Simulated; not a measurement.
# Zn2CaSb2, HSE06 with spin-orbit coupling: a self-consistent calculation at fixed positions

Program: an electronic-structure code (development build), plane waves with its own PAW datasets. The cell is strained, with displaced atoms. It was generated, and needn't be a real material.

## Input

Lengths are in Å, energies in eV and positions fractional. Keys for the starting density, mixing and convergence are left out.

```yaml
crystal:
  lattice:
    - [4.530342, 0.019245, 0.045713]
    - [-2.248504, 3.857414, -0.029145]
    - [0.07683, -0.012203, 7.156877]
  atoms:
    - { symbol: Zn, position: [0.328014, 0.667834, 0.642691] }
    - { symbol: Zn, position: [0.670427, 0.350523, 0.375384] }
    - { symbol: Ca, position: [0.011565, 0.012945, 0.020799] }
    - { symbol: Sb, position: [0.336508, 0.667118, 0.258652] }
    - { symbol: Sb, position: [0.656458, 0.293917, 0.739179] }
kpoints:
  mp_grid: { grid: [3, 3, 2], shift: [0, 0, 0] }
magnetization:
  noncollinear: true
  spin_orbit: true
scf:
  occupations: { method: fermi_dirac }
hamiltonian:
  pseudopotentials: { kind: paw_fr }
  xc: hse06
basis:
  ecutwfc: 420
```

## Result

The hybrid ran on the mesh above. Its free energy and density were then corrected to a 5×5×3 mesh, by adding the change that a PBE run showed between the two meshes.

- Free energy: -21430.2257 eV per cell, -4286.0451 eV per atom (its zero depends on the PAW datasets)
- Valence electrons: 64
- k-points at the start of the run: 10
- Spin: spinor wavefunctions, with every site's spin moment under 0.01 μB

Electrons near each atom are the smooth valence density's integral over a sphere (radii in Å: Zn 1.40, Ca 1.40, Sb 1.40). The spheres may overlap, only waves up to 11 Å⁻¹ are summed, and the values aren't ionic charges.

| Atom | Electrons |
|---|---|
| Zn 1 | 11.21 |
| Zn 2 | 11.20 |
| Ca 3 | 8.39 |
| Sb 4 | 13.32 |
| Sb 5 | 13.34 |

Long-wave Fourier components of the smooth valence density, as its integral over the cell times exp(-iG·r), in electrons:

| h k l | d, Å | Re | Im |
|---|---|---|---|
| 0 0 1 | 7.156 | -7.83 | -0.30 |
| 1 0 0 | 3.923 | -14.0 | -0.80 |
| 1 -1 0 | 3.894 | -14.7 | 0.74 |
| 0 1 0 | 3.867 | -11.9 | -0.99 |
| 0 0 2 | 3.578 | -16.1 | -1.72 |
| 1 0 1 | 3.464 | 7.45 | -2.66 |
| 1 -1 1 | 3.449 | 17.1 | -2.36 |
| 1 0 -1 | 3.417 | 17.3 | 0.23 |
| 0 1 -1 | 3.407 | 6.26 | -1.76 |
| 0 1 1 | 3.397 | 19.7 | 1.65 |
| 1 -1 -1 | 3.392 | 8.02 | 4.60 |
| 1 0 2 | 2.665 | 2.03 | 0.13 |
| 1 -1 2 | 2.661 | 26.8 | -2.65 |
| 0 1 -2 | 2.631 | 0.58 | 1.08 |

This state isn't known to be the ground state.
